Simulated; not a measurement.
# Si2LaRu2, r2SCAN: a self-consistent calculation at fixed positions

Program: an electronic-structure code (development build), plane waves with its own PAW datasets. The cell is a known structure type with other elements put in, at an estimated volume. It was generated, and needn't be a real material.

## Input

Lengths are in Å, energies in eV and positions fractional. Keys for the starting density, mixing and convergence are left out.

```yaml
crystal:
  lattice:
    - [0.0, 4.170701, 0.0]
    - [4.170701, 0.0, 0.0]
    - [2.085351, 2.085351, -4.855696]
  atoms:
    - { symbol: Si, position: [0.368, 0.368, 0.264] }
    - { symbol: Si, position: [0.632, 0.632, 0.736] }
    - { symbol: La, position: [0.0, 0.0, 0.0] }
    - { symbol: Ru, position: [0.75, 0.25, 0.5] }
    - { symbol: Ru, position: [0.25, 0.75, 0.5] }
kpoints:
  mp_grid: { grid: [5, 5, 4], shift: [0.0, 0.0, 0.5] }
magnetization:
  spin_polarized: false
scf:
  occupations: { method: fermi_dirac }
  lower_state_search: "off"
hamiltonian:
  pseudopotentials: { kind: paw }
  xc: r2scan
basis:
  ecutwfc: 500
```

## Result

- Free energy: -19328.8214 eV per cell, -3865.7643 eV per atom (its zero depends on the PAW datasets)
- Energy extrapolated to zero smearing: -19328.7806 eV per cell
- Valence electrons: 51
- k-points at the start of the run: 30
- Spin: not polarised

Electrons near each atom are the smooth valence density's integral over a sphere (radii in Å: Si 1.40, La 1.40, Ru 1.40). The spheres may overlap, only waves up to 11 Å⁻¹ are summed, and the values aren't ionic charges.

| Atom | Electrons |
|---|---|
| Si 1 | 4.00 |
| Si 2 | 4.00 |
| La 3 | 8.27 |
| Ru 4 | 15.53 |
| Ru 5 | 15.53 |

Long-wave Fourier components of the smooth valence density, as its integral over the cell times exp(-iG·r), in electrons:

| h k l | d, Å | Re | Im |
|---|---|---|---|
| 0 0 1 | 4.856 | -19.5 | 0.00 |
| 0 1 1 | 3.832 | 3.19 | 0.00 |
| 0 1 0 | 3.832 | 3.19 | 0.00 |
| 1 0 0 | 3.832 | 3.19 | 0.00 |
| 1 0 1 | 3.832 | 3.19 | 0.00 |
| 1 1 1 | 2.949 | -13.1 | 0.00 |
| 1 -1 0 | 2.949 | -13.2 | 0.00 |
| 0 1 2 | 2.557 | 3.90 | 0.00 |
| 0 1 -1 | 2.557 | 3.89 | 0.00 |
| 1 0 2 | 2.557 | 3.90 | 0.00 |
| 1 0 -1 | 2.557 | 3.89 | 0.00 |
| 1 -1 1 | 2.521 | 18.8 | 0.00 |
| 1 -1 -1 | 2.521 | 18.8 | 0.00 |
| 1 1 0 | 2.521 | 18.8 | 0.00 |

This state isn't known to be the ground state.
